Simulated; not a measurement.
# F6AgSn, a composed functional: a self-consistent calculation at fixed positions

Program: an electronic-structure code (development build), plane waves with its own PAW datasets. The cell matches entry 1509332 of the Crystallography Open Database, at 1.033 times its volume per atom.

## Input

Lengths are in Å, energies in eV and positions fractional. Keys for the starting density, mixing and convergence are left out.

```yaml
crystal:
  lattice:
    - [5.260341, 0.0, 0.0]
    - [-2.556431, 4.653966, 0.0]
    - [0.069555, -2.775477, 4.970092]
  atoms:
    - { symbol: F, position: [0.2508, 0.8537, 0.7367] }
    - { symbol: F, position: [0.7492, 0.1463, 0.2633] }
    - { symbol: F, position: [0.5758, 0.4399, 0.7232] }
    - { symbol: F, position: [0.4242, 0.5601, 0.2768] }
    - { symbol: F, position: [0.8644, 0.1243, 0.7376] }
    - { symbol: F, position: [0.1356, 0.8757, 0.2624] }
    - { symbol: Ag, position: [0.0, 0.0, 0.0] }
    - { symbol: Sn, position: [0.5, 0.0, 0.5] }
kpoints:
  mp_grid: { grid: [4, 5, 4], shift: [0.0, 0.5, 0.5] }
magnetization:
  spin_polarized: false
scf:
  occupations: { method: fermi_dirac }
  lower_state_search: "off"
hamiltonian:
  pseudopotentials: { kind: paw }
  xc: { exchange: r2scan, correlation: pbe }
basis:
  ecutwfc: 500
```

## Result

- Free energy: -18500.4220 eV per cell, -2312.5527 eV per atom (its zero depends on the PAW datasets)
- Energy extrapolated to zero smearing: -18500.3572 eV per cell
- Valence electrons: 75
- k-points at the start of the run: 40
- Spin: not polarised

Electrons near each atom are the smooth valence density's integral over a sphere (radii in Å: F 0.96, Ag 1.40, Sn 1.40). The spheres may overlap, only waves up to 11 Å⁻¹ are summed, and the values aren't ionic charges.

| Atom | Electrons |
|---|---|
| F 1 | 6.75 |
| F 2 | 6.75 |
| F 3 | 6.76 |
| F 4 | 6.76 |
| F 5 | 6.76 |
| F 6 | 6.76 |
| Ag 7 | 17.82 |
| Sn 8 | 12.77 |

Long-wave Fourier components of the smooth valence density, as its integral over the cell times exp(-iG·r), in electrons:

| h k l | d, Å | Re | Im |
|---|---|---|---|
| 0 0 1 | 4.970 | 0.90 | 0.00 |
| 1 0 0 | 4.466 | 2.06 | 0.00 |
| 1 -1 0 | 4.365 | 2.61 | 0.00 |
| 0 1 -1 | 4.353 | 2.26 | 0.00 |
| 0 1 0 | 4.063 | 29.1 | 0.00 |
| 1 -1 1 | 3.861 | 27.6 | 0.00 |
| 1 0 -1 | 3.828 | 27.5 | 0.00 |
| 1 0 1 | 2.975 | 19.2 | 0.00 |
| 1 -1 -1 | 2.901 | 15.8 | 0.00 |
| 0 1 -2 | 2.818 | 16.2 | 0.00 |
| 1 1 -1 | 2.685 | 9.14 | 0.00 |
| 1 -2 1 | 2.651 | 1.64 | 0.00 |
| 2 -1 0 | 2.629 | 2.07 | 0.00 |
| 0 1 1 | 2.588 | 7.39 | 0.00 |

This state isn't known to be the ground state.
